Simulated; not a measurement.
# Nb2Pb2, a composed functional: a self-consistent calculation at fixed positions

Program: an electronic-structure code (development build), plane waves with its own PAW datasets. The cell is a known structure type with other elements put in, at an estimated volume. It was generated, and needn't be a real material.

## Input

Lengths are in Å, energies in eV and positions fractional. Keys for the starting density, mixing and convergence are left out.

```yaml
crystal:
  lattice:
    - [4.02081622, 0.0, 0.0]
    - [0.0, 4.02081622, 0.0]
    - [0.0, 0.0, 6.50833936]
  atoms:
    - { symbol: Nb, position: [0.25, 0.25, 0.8574] }
    - { symbol: Nb, position: [0.75, 0.75, 0.1426] }
    - { symbol: Pb, position: [0.25, 0.25, 0.2539] }
    - { symbol: Pb, position: [0.75, 0.75, 0.7461] }
kpoints:
  mp_grid: { grid: [5, 5, 3], shift: [0.0, 0.0, 0.5] }
magnetization:
  spin_polarized: false
scf:
  occupations: { method: fermi_dirac }
  lower_state_search: "off"
hamiltonian:
  pseudopotentials: { kind: paw }
  xc: { exchange: r2scan, correlation: pbe }
basis:
  ecutwfc: 500
```

## Result

- Free energy: -32960.5036 eV per cell, -8240.1259 eV per atom (its zero depends on the PAW datasets)
- Energy extrapolated to zero smearing: -32960.4544 eV per cell
- Valence electrons: 54
- k-points at the start of the run: 12
- Spin: not polarised

Electrons near each atom are the smooth valence density's integral over a sphere (radii in Å: Nb 1.40, Pb 1.40). The spheres may overlap, only waves up to 11 Å⁻¹ are summed, and the values aren't ionic charges.

| Atom | Electrons |
|---|---|
| Nb 1 | 11.20 |
| Nb 2 | 11.20 |
| Pb 3 | 12.31 |
| Pb 4 | 12.31 |

Long-wave Fourier components of the smooth valence density, as its integral over the cell times exp(-iG·r), in electrons:

| h k l | d, Å | Re | Im |
|---|---|---|---|
| 0 0 1 | 6.508 | 13.3 | 0.00 |
| 0 1 1 | 3.421 | -5.13 | 0.00 |
| 0 1 -1 | 3.421 | 5.13 | 0.00 |
| 1 0 1 | 3.421 | -5.13 | 0.00 |
| 1 0 -1 | 3.421 | 5.13 | 0.00 |
| 0 0 2 | 3.254 | -19.1 | 0.00 |
| 1 1 0 | 2.843 | -26.7 | 0.00 |
| 1 -1 0 | 2.843 | 26.7 | 0.00 |
| 1 1 1 | 2.605 | -6.90 | 0.00 |
| 1 1 -1 | 2.605 | -6.90 | 0.00 |
| 1 -1 1 | 2.605 | 6.90 | 0.00 |
| 1 -1 -1 | 2.605 | 6.90 | 0.00 |
| 0 1 2 | 2.530 | 11.2 | 0.00 |
| 0 1 -2 | 2.530 | -11.2 | 0.00 |

This state isn't known to be the ground state.
